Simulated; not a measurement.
# P2Te3, PBE: a self-consistent calculation at fixed positions

Program: an electronic-structure code (development build), plane waves with its own PAW datasets. The cell is a known structure type with other elements put in, then strained and with its atoms displaced. It was generated, and needn't be a real material.

## Input

Lengths are in Å, energies in eV and positions fractional. Keys for the starting density, mixing and convergence are left out.

```yaml
crystal:
  lattice:
    - [2.048621, 3.523231, -0.011161]
    - [-2.065184, 3.532793, -0.002818]
    - [-0.014346, -2.371225, 9.590753]
  atoms:
    - { symbol: P, position: [0.400446, 0.434085, 0.197071] }
    - { symbol: P, position: [0.653777, 0.591574, 0.812463] }
    - { symbol: Te, position: [0.835161, 0.734342, 0.371899] }
    - { symbol: Te, position: [0.220966, 0.164268, 0.651469] }
    - { symbol: Te, position: [0.003461, 0.970472, 0.011375] }
kpoints:
  mp_grid: { grid: [5, 5, 2], shift: [0.0, 0.0, 0.5] }
magnetization:
  spin_polarized: false
scf:
  occupations: { method: fermi_dirac }
  lower_state_search: "off"
hamiltonian:
  pseudopotentials: { kind: paw }
  xc: pbe
basis:
  ecutwfc: 420
```

## Result

- Free energy: -22450.2385 eV per cell, -4490.0477 eV per atom (its zero depends on the PAW datasets)
- Energy extrapolated to zero smearing: -22450.2286 eV per cell
- Valence electrons: 58
- k-points at the start of the run: 25
- Spin: not polarised

Electrons near each atom are the smooth valence density's integral over a sphere (radii in Å: P 1.39, Te 1.40). The spheres may overlap, only waves up to 11 Å⁻¹ are summed, and the values aren't ionic charges.

| Atom | Electrons |
|---|---|
| P 1 | 4.10 |
| P 2 | 4.12 |
| Te 3 | 13.95 |
| Te 4 | 13.96 |
| Te 5 | 13.97 |

Long-wave Fourier components of the smooth valence density, as its integral over the cell times exp(-iG·r), in electrons:

| h k l | d, Å | Re | Im |
|---|---|---|---|
| 0 0 1 | 9.586 | -0.95 | 0.22 |
| 0 0 2 | 4.793 | 3.01 | -0.78 |
| 0 1 0 | 3.535 | 10.8 | 3.67 |
| 1 0 0 | 3.518 | 14.7 | -0.99 |
| 1 1 -1 | 3.503 | 9.08 | 3.67 |
| 0 1 -1 | 3.455 | -6.48 | -4.41 |
| 1 0 -1 | 3.448 | -7.42 | 2.28 |
| 1 1 0 | 3.423 | -5.79 | -1.00 |
| 0 0 3 | 3.195 | 23.1 | -5.56 |
| 0 1 1 | 3.193 | 18.5 | 4.36 |
| 1 0 1 | 3.174 | 15.8 | -2.63 |
| 1 1 -2 | 3.172 | 19.2 | 7.42 |
| 1 0 -2 | 3.026 | 28.9 | 0.28 |
| 0 1 -2 | 3.026 | 27.7 | 10.8 |

This state isn't known to be the ground state.
